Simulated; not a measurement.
# O6NiMoSr2, r2SCAN: a self-consistent calculation at fixed positions

Program: an electronic-structure code (development build), plane waves with its own PAW datasets. The cell matches entry 4031530 of the Crystallography Open Database, at 1.035 times its volume per atom.

## Input

Lengths are in Å, energies in eV and positions fractional. Keys for the starting density, mixing and convergence are left out.

```yaml
crystal:
  lattice:
    - [0.0, 5.613654, 0.0]
    - [5.613654, 0.0, 0.0]
    - [2.806827, 2.806827, -3.99348]
  atoms:
    - { symbol: O, position: [0.2426, 0.2426, 0.5148] }
    - { symbol: O, position: [0.7574, 0.7574, 0.4852] }
    - { symbol: Ni, position: [0.5, 0.5, 0.0] }
    - { symbol: Mo, position: [0.0, 0.0, 0.0] }
    - { symbol: Sr, position: [0.75, 0.25, 0.5] }
    - { symbol: Sr, position: [0.25, 0.75, 0.5] }
    - { symbol: O, position: [0.2187, 0.2689, 0.0] }
    - { symbol: O, position: [0.2689, 0.7813, 0.0] }
    - { symbol: O, position: [0.7813, 0.7311, 0.0] }
    - { symbol: O, position: [0.7311, 0.2187, 0.0] }
kpoints:
  mp_grid: { grid: [4, 4, 5], shift: [0.5, 0.5, 0.0] }
magnetization:
  spin_polarized: false
scf:
  occupations: { method: fermi_dirac }
  lower_state_search: "off"
hamiltonian:
  pseudopotentials: { kind: paw }
  xc: r2scan
basis:
  ecutwfc: 500
```

## Result

- Free energy: -21342.8235 eV per cell, -2134.2823 eV per atom (its zero depends on the PAW datasets)
- Energy extrapolated to zero smearing: -21342.7586 eV per cell
- Valence electrons: 88
- k-points at the start of the run: 40
- Spin: not polarised

Electrons near each atom are the smooth valence density's integral over a sphere (radii in Å: O 0.95, Ni 1.38, Mo 1.40, Sr 1.40). The spheres may overlap, only waves up to 11 Å⁻¹ are summed, and the values aren't ionic charges.

| Atom | Electrons |
|---|---|
| O 1 | 5.73 |
| O 2 | 5.73 |
| Ni 3 | 17.73 |
| Mo 4 | 13.52 |
| Sr 5 | 8.00 |
| Sr 6 | 8.00 |
| O 7 | 5.73 |
| O 8 | 5.73 |
| O 9 | 5.73 |
| O 10 | 5.73 |

Long-wave Fourier components of the smooth valence density, as its integral over the cell times exp(-iG·r), in electrons:

| h k l | d, Å | Re | Im |
|---|---|---|---|
| 0 1 0 | 4.593 | -4.02 | 0.00 |
| 0 1 1 | 4.593 | -4.02 | 0.00 |
| 1 0 0 | 4.593 | -4.02 | 0.00 |
| 1 0 1 | 4.593 | -4.02 | 0.00 |
| 0 0 1 | 3.994 | 22.7 | 0.00 |
| 1 1 1 | 3.970 | 22.0 | 0.00 |
| 1 -1 0 | 3.970 | 22.0 | 0.00 |
| 1 1 0 | 2.815 | 19.5 | 0.00 |
| 1 1 2 | 2.815 | 19.5 | 0.00 |
| 1 -1 1 | 2.815 | 19.5 | 0.00 |
| 1 -1 -1 | 2.815 | 19.5 | 0.00 |
| 0 2 1 | 2.807 | 20.8 | 0.00 |
| 2 0 1 | 2.807 | 20.8 | 0.00 |
| 0 1 2 | 2.405 | -6.72 | 0.00 |

This state isn't known to be the ground state.
